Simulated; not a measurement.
# Cu2Se4I2, r2SCAN: a self-consistent calculation at fixed positions

Program: an electronic-structure code (development build), plane waves with its own PAW datasets. The cell is a known structure type with other elements put in, at an estimated volume. It was generated, and needn't be a real material.

## Input

Lengths are in Å, energies in eV and positions fractional. Keys for the starting density, mixing and convergence are left out.

```yaml
crystal:
  lattice:
    - [0.0, 6.240246, 0.0]
    - [6.240246, 0.0, 0.0]
    - [3.120123, 3.120123, -6.243282]
  atoms:
    - { symbol: Cu, position: [0.0, 0.0, 0.0] }
    - { symbol: Cu, position: [0.75, 0.25, 0.5] }
    - { symbol: Se, position: [0.375, 0.35, 0.75] }
    - { symbol: Se, position: [0.65, 0.125, 0.25] }
    - { symbol: Se, position: [0.875, 0.9, 0.75] }
    - { symbol: Se, position: [0.1, 0.625, 0.25] }
    - { symbol: I, position: [0.5, 0.5, 0.0] }
    - { symbol: I, position: [0.25, 0.75, 0.5] }
kpoints:
  mp_grid: { grid: [3, 3, 3], shift: [0.0, 0.0, 0.5] }
magnetization:
  spin_polarized: false
scf:
  occupations: { method: methfessel_paxton, width: 0.0276 }
  lower_state_search: "off"
hamiltonian:
  pseudopotentials: { kind: paw }
  xc: r2scan
basis:
  ecutwfc: 500
```

## Result

- Free energy: -50226.2727 eV per cell, -6278.2841 eV per atom (its zero depends on the PAW datasets)
- Energy extrapolated to zero smearing: -50226.2723 eV per cell
- Valence electrons: 136
- k-points at the start of the run: 6
- Spin: not polarised

Electrons near each atom are the smooth valence density's integral over a sphere (radii in Å: Cu 1.40, Se 1.40, I 1.40). The spheres may overlap, only waves up to 11 Å⁻¹ are summed, and the values aren't ionic charges.

| Atom | Electrons |
|---|---|
| Cu 1 | 18.19 |
| Cu 2 | 18.19 |
| Se 3 | 14.88 |
| Se 4 | 14.88 |
| Se 5 | 14.88 |
| Se 6 | 14.88 |
| I 7 | 14.91 |
| I 8 | 14.91 |

Long-wave Fourier components of the smooth valence density, as its integral over the cell times exp(-iG·r), in electrons:

| h k l | d, Å | Re | Im |
|---|---|---|---|
| 0 1 0 | 5.582 | 6.33 | -6.33 |
| 0 1 1 | 5.582 | 6.33 | 6.33 |
| 1 0 0 | 5.582 | 6.33 | 6.33 |
| 1 0 1 | 5.582 | 6.33 | -6.33 |
| 1 1 0 | 3.603 | 54.2 | 47.5 |
| 1 1 2 | 3.603 | 54.2 | -47.5 |
| 1 -1 1 | 3.603 | 54.2 | 47.5 |
| 1 -1 -1 | 3.603 | 54.2 | -47.5 |
| 0 1 2 | 3.463 | 1.66 | -1.66 |
| 0 1 -1 | 3.463 | 1.66 | 1.66 |
| 1 0 2 | 3.463 | 1.66 | 1.66 |
| 1 0 -1 | 3.463 | 1.66 | -1.66 |
| 0 0 2 | 3.122 | 5.88 | 0.00 |
| 0 2 1 | 3.120 | 6.92 | 0.00 |

This state isn't known to be the ground state.
